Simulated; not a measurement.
# C4Pt2Rb4, PBE: a self-consistent calculation at fixed positions

Program: an electronic-structure code (development build), plane waves with its own PAW datasets. The cell is strained, with displaced atoms. It was generated, and needn't be a real material.

## Input

Lengths are in Å, energies in eV and positions fractional. Keys for the starting density, mixing and convergence are left out.

```yaml
crystal:
  lattice:
    - [5.35072, -0.007454, 0.033259]
    - [-2.649451, 4.641239, 5.208227]
    - [2.71418, -4.676164, 5.272567]
  atoms:
    - { symbol: C, position: [0.029229, 0.199464, 0.206182] }
    - { symbol: C, position: [0.011039, 0.714221, 0.685421] }
    - { symbol: C, position: [0.000998, 0.307072, 0.325633] }
    - { symbol: C, position: [0.967302, 0.800864, 0.823473] }
    - { symbol: Pt, position: [0.019782, 0.981386, 0.991029] }
    - { symbol: Pt, position: [0.01425, 0.48891, 0.50789] }
    - { symbol: Rb, position: [0.314474, 0.955317, 0.310663] }
    - { symbol: Rb, position: [0.302446, 0.481012, 0.813994] }
    - { symbol: Rb, position: [0.666156, 0.540341, 0.212765] }
    - { symbol: Rb, position: [0.685866, 0.016791, 0.678432] }
kpoints:
  mp_grid: { grid: [4, 3, 3], shift: [0.0, 0.5, 0.5] }
magnetization:
  spin_polarized: false
scf:
  occupations: { method: fermi_dirac }
  lower_state_search: "off"
hamiltonian:
  pseudopotentials: { kind: paw }
  xc: pbe
basis:
  ecutwfc: 420
```

## Result

- Free energy: -39118.4428 eV per cell, -3911.8443 eV per atom (its zero depends on the PAW datasets)
- Energy extrapolated to zero smearing: -39118.4426 eV per cell
- Valence electrons: 88
- k-points at the start of the run: 19
- Spin: not polarised

Electrons near each atom are the smooth valence density's integral over a sphere (radii in Å: C 1.06, Pt 1.40, Rb 1.40). The spheres may overlap, only waves up to 11 Å⁻¹ are summed, and the values aren't ionic charges.

| Atom | Electrons |
|---|---|
| C 1 | 4.36 |
| C 2 | 4.41 |
| C 3 | 4.58 |
| C 4 | 4.64 |
| Pt 5 | 17.24 |
| Pt 6 | 17.25 |
| Rb 7 | 7.48 |
| Rb 8 | 7.47 |
| Rb 9 | 7.48 |
| Rb 10 | 7.48 |

Long-wave Fourier components of the smooth valence density, as its integral over the cell times exp(-iG·r), in electrons:

| h k l | d, Å | Re | Im |
|---|---|---|---|
| 0 0 1 | 6.983 | -1.89 | 0.99 |
| 0 1 0 | 6.937 | 0.09 | 3.16 |
| 0 1 1 | 5.240 | 15.3 | 3.83 |
| 1 0 1 | 4.789 | -0.75 | 0.98 |
| 1 -1 0 | 4.742 | 1.01 | 0.63 |
| 0 1 -1 | 4.655 | 29.0 | 2.54 |
| 1 -1 1 | 4.644 | 27.7 | -6.53 |
| 1 0 0 | 4.633 | 31.9 | -3.81 |
| 1 0 2 | 3.500 | 34.4 | -1.27 |
| 0 0 2 | 3.492 | 2.45 | 2.01 |
| 1 1 1 | 3.484 | -0.75 | 0.22 |
| 0 2 0 | 3.469 | 33.4 | 5.57 |
| 1 -1 -1 | 3.458 | 35.3 | -4.41 |
| 1 -2 0 | 3.452 | 1.48 | -7.92 |

This state isn't known to be the ground state.
